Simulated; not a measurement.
# F3BaMn, a composed functional: a self-consistent calculation at fixed positions

Program: an electronic-structure code (development build), plane waves with its own PAW datasets. The cell is a known structure type with other elements put in, at an estimated volume. It was generated, and needn't be a real material.

## Input

Lengths are in Å, energies in eV and positions fractional. Keys for the starting density, mixing and convergence are left out.

```yaml
crystal:
  lattice:
    - [4.144594, 0.0, 0.0]
    - [0.0, 4.144594, 0.0]
    - [0.0, 0.0, 4.144594]
  atoms:
    - { symbol: F, position: [0.5, 0.0, 0.0] }
    - { symbol: F, position: [0.0, 0.5, 0.0] }
    - { symbol: F, position: [0.0, 0.0, 0.5] }
    - { symbol: Ba, position: [0.5, 0.5, 0.5] }
    - { symbol: Mn, position: [0.0, 0.0, 0.0] }
kpoints:
  mp_grid: { grid: [4, 4, 4], shift: [0.0, 0.0, 0.0] }
magnetization:
  spin_polarized: false
scf:
  occupations: { method: fermi_dirac }
  lower_state_search: "off"
hamiltonian:
  pseudopotentials: { kind: paw }
  xc: { exchange: rpbe, correlation: lda }
basis:
  ecutwfc: 420
```

## Result

- Free energy: -12415.1648 eV per cell, -2483.0330 eV per atom (its zero depends on the PAW datasets)
- Energy extrapolated to zero smearing: -12415.1358 eV per cell
- Valence electrons: 46
- k-points at the start of the run: 10
- Spin: not polarised

Electrons near each atom are the smooth valence density's integral over a sphere (radii in Å: F 0.96, Ba 1.40, Mn 1.40). The spheres may overlap, only waves up to 11 Å⁻¹ are summed, and the values aren't ionic charges.

| Atom | Electrons |
|---|---|
| F 1 | 6.77 |
| F 2 | 6.77 |
| F 3 | 6.77 |
| Ba 4 | 7.39 |
| Mn 5 | 14.77 |

Long-wave Fourier components of the smooth valence density, as its integral over the cell times exp(-iG·r), in electrons:

| h k l | d, Å | Re | Im |
|---|---|---|---|
| 0 0 1 | 4.145 | 13.1 | 0.00 |
| 0 1 0 | 4.145 | 13.1 | 0.00 |
| 1 0 0 | 4.145 | 13.1 | 0.00 |
| 0 1 1 | 2.931 | 8.28 | 0.00 |
| 0 1 -1 | 2.931 | 8.28 | 0.00 |
| 1 0 1 | 2.931 | 8.28 | 0.00 |
| 1 0 -1 | 2.931 | 8.28 | 0.00 |
| 1 1 0 | 2.931 | 8.28 | 0.00 |
| 1 -1 0 | 2.931 | 8.28 | 0.00 |
| 1 1 1 | 2.393 | -7.29 | 0.00 |
| 1 1 -1 | 2.393 | -7.29 | 0.00 |
| 1 -1 1 | 2.393 | -7.29 | 0.00 |
| 1 -1 -1 | 2.393 | -7.29 | 0.00 |
| 0 0 2 | 2.072 | 21.5 | 0.00 |

This state isn't known to be the ground state.
